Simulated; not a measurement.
# Au2ZrIn, PBEsol: a self-consistent calculation at fixed positions

Program: an electronic-structure code (development build), plane waves with its own PAW datasets. The cell is a known structure type with other elements put in, at an estimated volume, with no exact symmetry. It was generated, and needn't be a real material.

## Input

Lengths are in Å, energies in eV and positions fractional. Keys for the starting density, mixing and convergence are left out.

```yaml
crystal:
  lattice:
    - [0.00276901, 3.27044003, 3.27118955]
    - [3.27241832, 0.00122877, 3.27272978]
    - [3.2728192, 3.27238014, 0.00082889]
  atoms:
    - { symbol: Au, position: [0.289616, 0.248855, 0.230261] }
    - { symbol: Au, position: [0.737187, 0.781611, 0.75163] }
    - { symbol: Zr, position: [0.9759, 0.00753, 0.021309] }
    - { symbol: In, position: [0.514566, 0.503036, 0.438925] }
kpoints:
  mp_grid: { grid: [5, 5, 5], shift: [0.0, 0.0, 0.0] }
magnetization:
  spin_polarized: false
scf:
  occupations: { method: fermi_dirac, width: 0.1332 }
  lower_state_search: "off"
hamiltonian:
  pseudopotentials: { kind: paw }
  xc: pbesol
basis:
  ecutwfc: 420
```

## Result

- Free energy: -35669.4363 eV per cell, -8917.3591 eV per atom (its zero depends on the PAW datasets)
- Energy extrapolated to zero smearing: -35669.3849 eV per cell
- Valence electrons: 63
- k-points at the start of the run: 63
- Spin: not polarised

Electrons near each atom are the smooth valence density's integral over a sphere (radii in Å: Au 1.40, Zr 1.40, In 1.40). The spheres may overlap, only waves up to 11 Å⁻¹ are summed, and the values aren't ionic charges.

| Atom | Electrons |
|---|---|
| Au 1 | 18.15 |
| Au 2 | 18.14 |
| Zr 3 | 10.20 |
| In 4 | 11.79 |

Long-wave Fourier components of the smooth valence density, as its integral over the cell times exp(-iG·r), in electrons:

| h k l | d, Å | Re | Im |
|---|---|---|---|
| 1 1 1 | 3.779 | -1.36 | -2.64 |
| 0 0 1 | 3.778 | 0.89 | -4.28 |
| 0 1 0 | 3.777 | 1.27 | -0.45 |
| 1 0 0 | 3.775 | -6.13 | 2.36 |
| 1 1 0 | 3.272 | -10.2 | 4.32 |
| 0 1 1 | 3.271 | -10.8 | 2.67 |
| 1 0 1 | 3.271 | -10.8 | 3.15 |
| 1 1 2 | 2.314 | 26.0 | 1.67 |
| 1 2 1 | 2.314 | 26.6 | -2.67 |
| 0 1 -1 | 2.313 | 26.6 | -4.56 |
| 2 1 1 | 2.313 | 26.6 | -2.05 |
| 1 0 -1 | 2.312 | 25.8 | -3.89 |
| 1 -1 0 | 2.312 | 26.6 | 0.57 |
| 1 2 2 | 1.974 | 1.67 | -3.80 |

This state isn't known to be the ground state.
